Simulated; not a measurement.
# N8Si6, r2SCAN: a self-consistent calculation at fixed positions

Program: an electronic-structure code (development build), plane waves with its own PAW datasets. The cell matches entry 1534043 of the Crystallography Open Database, at 1.032 times its volume per atom.

## Input

Lengths are in Å, energies in eV and positions fractional. Keys for the starting density, mixing and convergence are left out.

```yaml
crystal:
  lattice:
    - [-3.27164407, 3.27164407, 3.27164407]
    - [3.27164407, -3.27164407, 3.27164407]
    - [3.27164407, 3.27164407, -3.27164407]
  atoms:
    - { symbol: "N", position: [0.5628, 0.5628, 0.5628] }
    - { symbol: "N", position: [0.4372, 0.5, 0.0] }
    - { symbol: "N", position: [0.5, 0.0, 0.9372] }
    - { symbol: "N", position: [0.0, 0.4372, 0.5] }
    - { symbol: "N", position: [0.9372, 0.5, 0.0] }
    - { symbol: "N", position: [0.0628, 0.0628, 0.0628] }
    - { symbol: "N", position: [0.0, 0.9372, 0.5] }
    - { symbol: "N", position: [0.5, 0.0, 0.4372] }
    - { symbol: Si, position: [0.25, 0.125, 0.875] }
    - { symbol: Si, position: [0.875, 0.25, 0.125] }
    - { symbol: Si, position: [0.75, 0.375, 0.625] }
    - { symbol: Si, position: [0.625, 0.75, 0.375] }
    - { symbol: Si, position: [0.125, 0.875, 0.25] }
    - { symbol: Si, position: [0.375, 0.625, 0.75] }
kpoints:
  mp_grid: { grid: [4, 4, 4], shift: [0.0, 0.0, 0.0] }
magnetization:
  spin_polarized: false
scf:
  occupations: { method: fermi_dirac }
  lower_state_search: "off"
hamiltonian:
  pseudopotentials: { kind: paw }
  xc: r2scan
basis:
  ecutwfc: 500
```

## Result

- Free energy: -6929.2130 eV per cell, -494.9438 eV per atom (its zero depends on the PAW datasets)
- Energy extrapolated to zero smearing: -6929.2130 eV per cell
- Valence electrons: 64
- k-points at the start of the run: 8
- Spin: not polarised

Electrons near each atom are the smooth valence density's integral over a sphere (radii in Å: N 1.02, Si 1.40). The spheres may overlap, only waves up to 11 Å⁻¹ are summed, and the values aren't ionic charges.

| Atom | Electrons |
|---|---|
| N 1 | 5.31 |
| N 2 | 5.31 |
| N 3 | 5.31 |
| N 4 | 5.31 |
| N 5 | 5.31 |
| N 6 | 5.31 |
| N 7 | 5.31 |
| N 8 | 5.31 |
| Si 9 | 5.26 |
| Si 10 | 5.26 |
| Si 11 | 5.26 |
| Si 12 | 5.26 |
| Si 13 | 5.26 |
| Si 14 | 5.26 |

Long-wave Fourier components of the smooth valence density, as its integral over the cell times exp(-iG·r), in electrons:

| h k l | d, Å | Re | Im |
|---|---|---|---|
| 0 1 1 | 2.671 | -0.85 | -6.41 |
| 0 1 -2 | 2.671 | -0.85 | -6.41 |
| 0 2 -1 | 2.671 | 0.85 | -6.41 |
| 1 0 1 | 2.671 | -0.85 | -6.41 |
| 1 0 -2 | 2.671 | 0.85 | 6.41 |
| 1 1 0 | 2.671 | -0.85 | -6.41 |
| 1 1 -2 | 2.671 | 0.85 | 6.41 |
| 1 -2 0 | 2.671 | -0.85 | -6.41 |
| 1 -2 1 | 2.671 | 0.85 | 6.41 |
| 2 0 -1 | 2.671 | -0.85 | 6.41 |
| 2 -1 0 | 2.671 | 0.85 | -6.41 |
| 2 -1 -1 | 2.671 | 0.85 | -6.41 |
| 0 0 2 | 2.313 | 18.1 | 0.00 |
| 0 2 0 | 2.313 | 18.1 | 0.00 |

This state isn't known to be the ground state.
